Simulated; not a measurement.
# Ba4Co2S4, r2SCAN +U: a self-consistent calculation at fixed positions

Program: an electronic-structure code (development build), plane waves with its own PAW datasets. The cell is a known structure type with other elements put in, at an estimated volume. It was generated, and needn't be a real material.

## Input

Lengths are in Å, energies in eV and positions fractional. Keys for the starting density, mixing and convergence are left out.

```yaml
crystal:
  lattice:
    - [4.36394772, 4.36394772, 0.0]
    - [6.54592207, 2.18197435, -6.86070981]
    - [2.18197435, 6.54592207, -6.86070981]
  atoms:
    - { symbol: Ba, position: [0.1886, 0.1557, 0.1557], spin: 0.0 }
    - { symbol: Ba, position: [0.6886, 0.6557, 0.6557], spin: 0.0 }
    - { symbol: Ba, position: [0.3114, 0.3443, 0.3443], spin: 0.0 }
    - { symbol: Ba, position: [0.8114, 0.8443, 0.8443], spin: 0.0 }
    - { symbol: Co, position: [0.0, 0.0, 0.0], spin: 3.0 }
    - { symbol: Co, position: [0.5, 0.5, 0.5], spin: 3.0 }
    - { symbol: S, position: [0.2822, 0.8589, 0.8589], spin: 0.0 }
    - { symbol: S, position: [0.7822, 0.3589, 0.3589], spin: 0.0 }
    - { symbol: S, position: [0.2178, 0.6411, 0.6411], spin: 0.0 }
    - { symbol: S, position: [0.7178, 0.1411, 0.1411], spin: 0.0 }
kpoints:
  mp_grid: { grid: [4, 3, 3], shift: [0.0, 0.0, 0.0] }
magnetization:
  spin_polarized: true
scf:
  occupations: { method: fermi_dirac }
hamiltonian:
  pseudopotentials: { kind: paw }
  xc: r2scan
  hubbard:
    projectors: all-electron-ortho-atomic
    sites: [{ species: Co, l: d, u_eff: 2.26 }]
basis:
  ecutwfc: 500
```

## Result

- Free energy: -37754.4978 eV per cell, -3775.4498 eV per atom (its zero depends on the PAW datasets)
- Energy extrapolated to zero smearing: -37754.4537 eV per cell
- Valence electrons: 98
- k-points at the start of the run: 19 (the crystal's symmetry wasn't imposed)
- Spin: collinear
- Total spin moment of the cell: about 2.9 μB

Electrons near each atom are the smooth valence density's integral over a sphere (radii in Å: Ba 1.40, Co 1.39, S 1.32). The spheres may overlap, only waves up to 11 Å⁻¹ are summed, and the values aren't ionic charges. The spin moments are the program's own, from other spheres that don't overlap.

| Atom | Electrons | Spin moment, μB |
|---|---|---|
| Ba 1 | 7.46 | -0.01 |
| Ba 2 | 7.46 | -0.01 |
| Ba 3 | 7.46 | -0.01 |
| Ba 4 | 7.46 | -0.01 |
| Co 5 | 17.37 | 1.10 |
| Co 6 | 17.24 | 1.65 |
| S 7 | 5.83 | 0.00 |
| S 8 | 5.84 | 0.01 |
| S 9 | 5.84 | 0.01 |
| S 10 | 5.83 | 0.00 |

Long-wave Fourier components of the smooth valence density, as its integral over the cell times exp(-iG·r), in electrons:

| h k l | d, Å | Re | Im |
|---|---|---|---|
| 0 1 1 | 6.861 | 15.8 | 0.00 |
| 1 1 1 | 6.172 | 0.19 | 0.00 |
| 0 0 1 | 5.628 | 0.14 | 0.00 |
| 0 1 0 | 5.628 | 0.13 | 0.00 |
| 1 2 2 | 4.588 | 0.04 | 0.00 |
| 1 0 0 | 4.588 | 0.04 | 0.00 |
| 1 2 1 | 4.159 | 26.9 | 0.00 |
| 1 1 2 | 4.159 | 26.9 | 0.00 |
| 1 0 1 | 4.159 | 26.9 | 0.00 |
| 1 1 0 | 4.159 | 26.9 | 0.00 |
| 0 1 2 | 3.675 | 0.05 | 0.00 |
| 0 2 1 | 3.675 | 0.05 | 0.00 |
| 0 2 2 | 3.430 | 2.30 | 0.00 |
| 1 2 3 | 3.157 | 30.1 | 0.00 |

This state isn't known to be the ground state.
